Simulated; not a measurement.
# Cl7N2Rb3, a composed functional: a self-consistent calculation at fixed positions

Program: an electronic-structure code (development build), plane waves with its own PAW datasets. The cell is a known structure type with other elements put in, then strained and with its atoms displaced. It was generated, and needn't be a real material.

## Input

Lengths are in Å, energies in eV and positions fractional. Keys for the starting density, mixing and convergence are left out.

```yaml
crystal:
  lattice:
    - [-0.021625, 4.919215, -0.070672]
    - [4.888987, -0.021625, 0.029624]
    - [2.35701, 2.631703, -12.677325]
  atoms:
    - { symbol: Cl, position: [0.982572, 0.028714, 0.992338] }
    - { symbol: "N", position: [0.40443, 0.392977, 0.197816] }
    - { symbol: "N", position: [0.603361, 0.592046, 0.795056] }
    - { symbol: Cl, position: [0.583865, 0.071279, 0.814294] }
    - { symbol: Cl, position: [0.10796, 0.618965, 0.795009] }
    - { symbol: Cl, position: [0.412916, 0.907348, 0.180818] }
    - { symbol: Cl, position: [0.905167, 0.421273, 0.189648] }
    - { symbol: Cl, position: [0.292766, 0.27776, 0.395512] }
    - { symbol: Cl, position: [0.720569, 0.692168, 0.60732] }
    - { symbol: Rb, position: [0.512967, 0.491435, 0.993697] }
    - { symbol: Rb, position: [0.162678, 0.186627, 0.636443] }
    - { symbol: Rb, position: [0.805174, 0.824933, 0.365768] }
kpoints:
  mp_grid: { grid: [4, 4, 2], shift: [0.5, 0.5, 0.5] }
magnetization:
  spin_polarized: false
scf:
  occupations: { method: gaussian, width: 0.046 }
  lower_state_search: "off"
hamiltonian:
  pseudopotentials: { kind: paw }
  xc: { exchange: r2scan, correlation: pbe }
basis:
  ecutwfc: 500
```

## Result

- Free energy: -18188.2823 eV per cell, -1515.6902 eV per atom (its zero depends on the PAW datasets)
- Energy extrapolated to zero smearing: -18188.2773 eV per cell
- Valence electrons: 86
- k-points at the start of the run: 16
- Spin: not polarised

Electrons near each atom are the smooth valence density's integral over a sphere (radii in Å: Cl 1.28, N 1.02, Rb 1.40). The spheres may overlap, only waves up to 11 Å⁻¹ are summed, and the values aren't ionic charges.

| Atom | Electrons |
|---|---|
| Cl 1 | 6.10 |
| N 2 | 4.11 |
| N 3 | 4.12 |
| Cl 4 | 6.05 |
| Cl 5 | 6.07 |
| Cl 6 | 6.03 |
| Cl 7 | 6.04 |
| Cl 8 | 6.14 |
| Cl 9 | 6.12 |
| Rb 10 | 7.51 |
| Rb 11 | 7.49 |
| Rb 12 | 7.47 |

Long-wave Fourier components of the smooth valence density, as its integral over the cell times exp(-iG·r), in electrons:

| h k l | d, Å | Re | Im |
|---|---|---|---|
| 0 0 1 | 12.652 | 6.32 | 1.19 |
| 0 0 2 | 6.326 | -10.5 | -0.31 |
| 1 0 1 | 4.853 | -7.00 | 1.76 |
| 0 1 0 | 4.811 | -4.39 | -0.45 |
| 1 0 0 | 4.801 | -4.96 | 1.42 |
| 0 1 1 | 4.789 | -6.54 | -0.92 |
| 1 0 2 | 4.302 | -1.23 | -0.51 |
| 0 1 -1 | 4.252 | 0.19 | -0.51 |
| 0 0 3 | 4.217 | 0.95 | -0.97 |
| 0 1 2 | 4.208 | 0.09 | -0.06 |
| 1 0 -1 | 4.196 | -3.47 | -0.28 |
| 1 0 3 | 3.579 | 6.16 | 2.06 |
| 0 1 -2 | 3.537 | 6.25 | -4.33 |
| 0 1 3 | 3.495 | 6.54 | -2.05 |

This state isn't known to be the ground state.
